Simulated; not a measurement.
# SnF2N2H4SrPt3Al2, a composed functional: a self-consistent calculation at fixed positions

Program: an electronic-structure code (development build), plane waves with its own PAW datasets. The cell is a stack of two films. It was generated, and needn't be a real material.

## Input

Lengths are in Å, energies in eV and positions fractional. Keys for the starting density, mixing and convergence are left out.

```yaml
crystal:
  lattice:
    - [5.571375, -0.001786, -0.002194]
    - [-0.001192, 3.593668, -0.055326]
    - [-0.004558, -0.17229, 11.344848]
  atoms:
    - { symbol: Sn, position: [0.718842, 0.732258, 0.039964] }
    - { symbol: F, position: [0.700579, 0.244059, 0.34743] }
    - { symbol: F, position: [0.03497, 0.740671, 0.136678] }
    - { symbol: "N", position: [0.550473, 0.241781, 0.132629] }
    - { symbol: "N", position: [0.176696, 0.751887, 0.354218] }
    - { symbol: H, position: [0.350176, 0.24089, 0.130126] }
    - { symbol: H, position: [0.376164, 0.740276, 0.35369] }
    - { symbol: H, position: [0.606953, 0.240795, 0.204731] }
    - { symbol: H, position: [0.12113, 0.737379, 0.277164] }
    - { symbol: Sr, position: [0.92566, 0.090712, 0.533216] }
    - { symbol: Pt, position: [0.678837, 0.584269, 0.788777] }
    - { symbol: Pt, position: [0.18091, 0.591697, 0.793885] }
    - { symbol: Pt, position: [0.431242, 0.580182, 0.538335] }
    - { symbol: Al, position: [0.93191, 0.068358, 0.875307] }
    - { symbol: Al, position: [0.437247, 0.080677, 0.706406] }
kpoints:
  mp_grid: { grid: [3, 5, 2], shift: [0.5, 0.5, 0.0] }
magnetization:
  spin_polarized: false
scf:
  occupations: { method: fermi_dirac, width: 0.0399 }
  lower_state_search: "off"
hamiltonian:
  pseudopotentials: { kind: paw }
  xc: { exchange: rpbe, correlation: lyp }
basis:
  ecutwfc: 420
```

## Result

- Free energy: -50690.7175 eV per cell, -3379.3812 eV per atom (its zero depends on the PAW datasets)
- Energy extrapolated to zero smearing: -50690.7033 eV per cell
- Valence electrons: 112
- k-points at the start of the run: 16
- Spin: not polarised

Electrons near each atom are the smooth valence density's integral over a sphere (radii in Å: Sn 1.40, F 0.96, N 1.02, H 0.66, Sr 1.40, Pt 1.40, Al 1.40). The spheres may overlap, only waves up to 11 Å⁻¹ are summed, and the values aren't ionic charges.

| Atom | Electrons |
|---|---|
| Sn 1 | 12.27 |
| F 2 | 6.65 |
| F 3 | 6.68 |
| N 4 | 5.30 |
| N 5 | 5.11 |
| H 6 | 0.78 |
| H 7 | 0.83 |
| H 8 | 1.28 |
| H 9 | 1.15 |
| Sr 10 | 8.01 |
| Pt 11 | 17.24 |
| Pt 12 | 17.18 |
| Pt 13 | 16.83 |
| Al 14 | 2.57 |
| Al 15 | 2.59 |

Long-wave Fourier components of the smooth valence density, as its integral over the cell times exp(-iG·r), in electrons:

| h k l | d, Å | Re | Im |
|---|---|---|---|
| 0 0 1 | 11.341 | -2.00 | 18.9 |
| 0 0 2 | 5.670 | -4.46 | 0.10 |
| 1 0 0 | 5.571 | -8.64 | 9.07 |
| 1 0 -1 | 5.002 | 2.93 | 15.5 |
| 1 0 1 | 4.999 | 11.9 | 9.70 |
| 1 0 -2 | 3.976 | -7.85 | 0.71 |
| 1 0 2 | 3.973 | -5.22 | 9.94 |
| 0 0 3 | 3.780 | -24.2 | -21.2 |
| 0 1 0 | 3.592 | -26.9 | 24.6 |
| 0 1 -1 | 3.455 | 10.4 | 30.7 |
| 0 1 1 | 3.395 | -10.8 | -10.0 |
| 1 0 -3 | 3.129 | -7.34 | 13.0 |
| 1 0 3 | 3.127 | 7.88 | 7.35 |
| 0 1 -2 | 3.078 | 8.41 | 5.52 |

This state isn't known to be the ground state.
